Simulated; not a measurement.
# Co3Ir, a composed functional: a self-consistent calculation at fixed positions

Program: an electronic-structure code (development build), plane waves with its own PAW datasets. The cell is a crystal's, with a point defect. It was generated, and needn't be a real material.

## Input

Lengths are in Å, energies in eV and positions fractional. Keys for the starting density, mixing and convergence are left out.

```yaml
crystal:
  lattice:
    - [5.710718, 0.039716, 0.02722]
    - [0.019858, 2.923714, 0.008328]
    - [0.01361, 0.008328, 2.90554]
  atoms:
    - { symbol: Co, position: [0.991518, 0.048678, 0.052779] }
    - { symbol: Ir, position: [0.471571, 0.981568, 0.90003] }
    - { symbol: Co, position: [0.242451, 0.499918, 0.410678] }
    - { symbol: Co, position: [0.795659, 0.476509, 0.537366] }
kpoints:
  mp_grid: { grid: [3, 6, 6], shift: [0.5, 0.0, 0.5] }
magnetization:
  spin_polarized: false
scf:
  occupations: { method: gaussian, width: 0.0267 }
  lower_state_search: "off"
hamiltonian:
  pseudopotentials: { kind: paw }
  xc:
    exchange: { pbe: { weight: 1.0, kappa: 1.184, mu: 0.1648 } }
    correlation: pbe
basis:
  ecutwfc: 420
```

## Result

- Free energy: -27173.4797 eV per cell, -6793.3699 eV per atom (its zero depends on the PAW datasets)
- Energy extrapolated to zero smearing: -27173.4776 eV per cell
- Valence electrons: 68
- k-points at the start of the run: 54
- Spin: not polarised

Electrons near each atom are the smooth valence density's integral over a sphere (radii in Å: Co 1.39, Ir 1.40). The spheres may overlap, only waves up to 11 Å⁻¹ are summed, and the values aren't ionic charges.

| Atom | Electrons |
|---|---|
| Co 1 | 17.08 |
| Ir 2 | 16.06 |
| Co 3 | 17.27 |
| Co 4 | 16.97 |

Long-wave Fourier components of the smooth valence density, as its integral over the cell times exp(-iG·r), in electrons:

| h k l | d, Å | Re | Im |
|---|---|---|---|
| 1 0 0 | 5.710 | 6.34 | -2.37 |
| 0 1 0 | 2.924 | -3.28 | -4.48 |
| 0 0 1 | 2.905 | -3.06 | -2.12 |
| 2 0 0 | 2.855 | -1.51 | 10.1 |
| 1 1 0 | 2.617 | 0.96 | -5.30 |
| 1 0 1 | 2.599 | -7.10 | -9.83 |
| 1 -1 0 | 2.588 | -2.97 | 4.62 |
| 1 0 -1 | 2.580 | 8.25 | 6.51 |
| 0 1 1 | 2.067 | 30.3 | 2.59 |
| 2 1 0 | 2.057 | 33.4 | -2.35 |
| 0 1 -1 | 2.055 | 32.2 | -4.20 |
| 2 0 1 | 2.046 | 27.1 | 1.59 |
| 2 -1 0 | 2.029 | 31.2 | -0.21 |
| 2 0 -1 | 2.027 | 32.0 | -4.99 |

This state isn't known to be the ground state.
